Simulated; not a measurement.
# H2SeBa2Si2Zn2, revPBE: a self-consistent calculation at fixed positions

Program: an electronic-structure code (development build), plane waves with its own PAW datasets. The cell is a stack of two films. It was generated, and needn't be a real material.

## Input

Lengths are in Å, energies in eV and positions fractional. Keys for the starting density, mixing and convergence are left out.

```yaml
crystal:
  lattice:
    - [4.318205, -0.013255, -0.006812]
    - [2.170581, -3.775228, 0.06695]
    - [-0.02131, -0.25416, 13.48192]
  atoms:
    - { symbol: H, position: [0.507495, 0.353221, 0.186778] }
    - { symbol: H, position: [0.891337, 0.714938, 0.065465] }
    - { symbol: Se, position: [0.236119, 0.949077, 0.117613] }
    - { symbol: Ba, position: [0.129775, 0.870511, 0.536333] }
    - { symbol: Ba, position: [0.164234, 0.869903, 0.916047] }
    - { symbol: Si, position: [0.501041, 0.22316, 0.723008] }
    - { symbol: Si, position: [0.797617, 0.593066, 0.340564] }
    - { symbol: Zn, position: [0.568398, 0.201068, 0.348116] }
    - { symbol: Zn, position: [0.799981, 0.554783, 0.713066] }
kpoints:
  mp_grid: { grid: [5, 5, 2], shift: [0.0, 0.5, 0.0] }
magnetization:
  spin_polarized: false
scf:
  occupations: { method: gaussian, width: 0.0714 }
  lower_state_search: "off"
hamiltonian:
  pseudopotentials: { kind: paw }
  xc: revpbe
basis:
  ecutwfc: 420
```

## Result

- Free energy: -25337.6686 eV per cell, -2815.2965 eV per atom (its zero depends on the PAW datasets)
- Energy extrapolated to zero smearing: -25337.6638 eV per cell
- Valence electrons: 70
- k-points at the start of the run: 26
- Spin: not polarised

Electrons near each atom are the smooth valence density's integral over a sphere (radii in Å: H 0.66, Se 1.40, Ba 1.40, Si 1.40, Zn 1.40). The spheres may overlap, only waves up to 11 Å⁻¹ are summed, and the values aren't ionic charges.

| Atom | Electrons |
|---|---|
| H 1 | 0.46 |
| H 2 | 0.51 |
| Se 3 | 14.77 |
| Ba 4 | 7.38 |
| Ba 5 | 7.44 |
| Si 6 | 3.23 |
| Si 7 | 3.04 |
| Zn 8 | 11.34 |
| Zn 9 | 11.33 |

Long-wave Fourier components of the smooth valence density, as its integral over the cell times exp(-iG·r), in electrons:

| h k l | d, Å | Re | Im |
|---|---|---|---|
| 0 0 1 | 13.475 | -0.33 | -2.66 |
| 0 0 2 | 6.737 | -5.83 | -5.50 |
| 0 0 3 | 4.492 | 6.46 | -14.7 |
| 0 1 0 | 3.767 | 10.7 | 4.54 |
| 1 1 0 | 3.756 | 8.15 | -8.71 |
| 1 0 0 | 3.736 | -0.23 | -4.91 |
| 0 1 1 | 3.663 | 1.06 | -7.10 |
| 1 1 1 | 3.633 | 9.69 | -17.6 |
| 1 0 -1 | 3.620 | 13.6 | -22.9 |
| 1 1 -1 | 3.604 | -1.76 | -6.01 |
| 0 1 -1 | 3.593 | 16.8 | 21.4 |
| 1 0 1 | 3.581 | -4.95 | -4.64 |
| 0 0 4 | 3.369 | -12.6 | -0.62 |
| 0 1 2 | 3.341 | 22.6 | 2.47 |

This state isn't known to be the ground state.
